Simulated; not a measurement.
# Se4Ho2Rb2, PBE: a self-consistent calculation at fixed positions

Program: an electronic-structure code (development build), plane waves with its own PAW datasets. The cell is a known structure type with other elements put in, at an estimated volume. It was generated, and needn't be a real material.

## Input

Lengths are in Å, energies in eV and positions fractional. Keys for the starting density, mixing and convergence are left out.

```yaml
crystal:
  lattice:
    - [0.0, 7.2765482, 0.0]
    - [4.20111988, 0.0, 0.0]
    - [0.0, -2.42551574, 7.73723851]
  atoms:
    - { symbol: Se, position: [0.2337, 0.0, 0.7011] }
    - { symbol: Se, position: [0.7337, 0.5, 0.7011] }
    - { symbol: Se, position: [0.2663, 0.5, 0.2989] }
    - { symbol: Se, position: [0.7663, 0.0, 0.2989] }
    - { symbol: Ho, position: [0.0, 0.5, 0.5] }
    - { symbol: Ho, position: [0.5, 0.0, 0.5] }
    - { symbol: Rb, position: [0.0, 0.0, 0.0] }
    - { symbol: Rb, position: [0.5, 0.5, 0.0] }
kpoints:
  mp_grid: { grid: [3, 4, 3], shift: [0.5, 0.0, 0.0] }
magnetization:
  spin_polarized: true
scf:
  occupations: { method: cold, width: 0.0232 }
hamiltonian:
  pseudopotentials: { kind: paw }
  xc: pbe
basis:
  ecutwfc: 420
```

## Result

- Free energy: -51062.8360 eV per cell, -6382.8545 eV per atom (its zero depends on the PAW datasets)
- Energy extrapolated to zero smearing: -51062.8360 eV per cell
- Valence electrons: 124
- k-points at the start of the run: 19 (the crystal's symmetry wasn't imposed)
- Spin: collinear
- Total spin moment of the cell: about 0.0 μB

Electrons near each atom are the smooth valence density's integral over a sphere (radii in Å: Se 1.40, Ho 1.40, Rb 1.40). The spheres may overlap, only waves up to 11 Å⁻¹ are summed, and the values aren't ionic charges. The spin moments are the program's own, from other spheres that don't overlap.

| Atom | Electrons | Spin moment, μB |
|---|---|---|
| Se 1 | 15.11 | -0.02 |
| Se 2 | 15.11 | 0.02 |
| Se 3 | 15.11 | 0.02 |
| Se 4 | 15.11 | -0.02 |
| Ho 5 | 18.76 | -3.77 |
| Ho 6 | 18.76 | 3.77 |
| Rb 7 | 7.48 | 0.00 |
| Rb 8 | 7.48 | 0.00 |

Long-wave Fourier components of the smooth valence density, as its integral over the cell times exp(-iG·r), in electrons:

| h k l | d, Å | Re | Im |
|---|---|---|---|
| 0 0 1 | 7.737 | -41.2 | 0.00 |
| 0 0 2 | 3.869 | 0.65 | 0.00 |
| 1 1 0 | 3.594 | -14.7 | 0.00 |
| 1 -1 0 | 3.594 | -14.7 | 0.00 |
| 2 0 -1 | 3.594 | -14.7 | 0.00 |
| 1 1 -1 | 3.472 | -7.56 | 0.00 |
| 1 -1 -1 | 3.472 | -7.56 | 0.00 |
| 2 0 0 | 3.472 | -7.55 | 0.00 |
| 1 1 1 | 3.083 | 76.9 | 0.00 |
| 1 -1 1 | 3.083 | 76.9 | 0.00 |
| 2 0 -2 | 3.083 | 76.9 | 0.00 |
| 1 1 -2 | 2.864 | 2.56 | 0.00 |
| 1 -1 -2 | 2.864 | 2.56 | 0.00 |
| 2 0 1 | 2.864 | 2.55 | 0.00 |

This state isn't known to be the ground state. An open f shell has many self-consistent states, and a run often ends in a higher one.
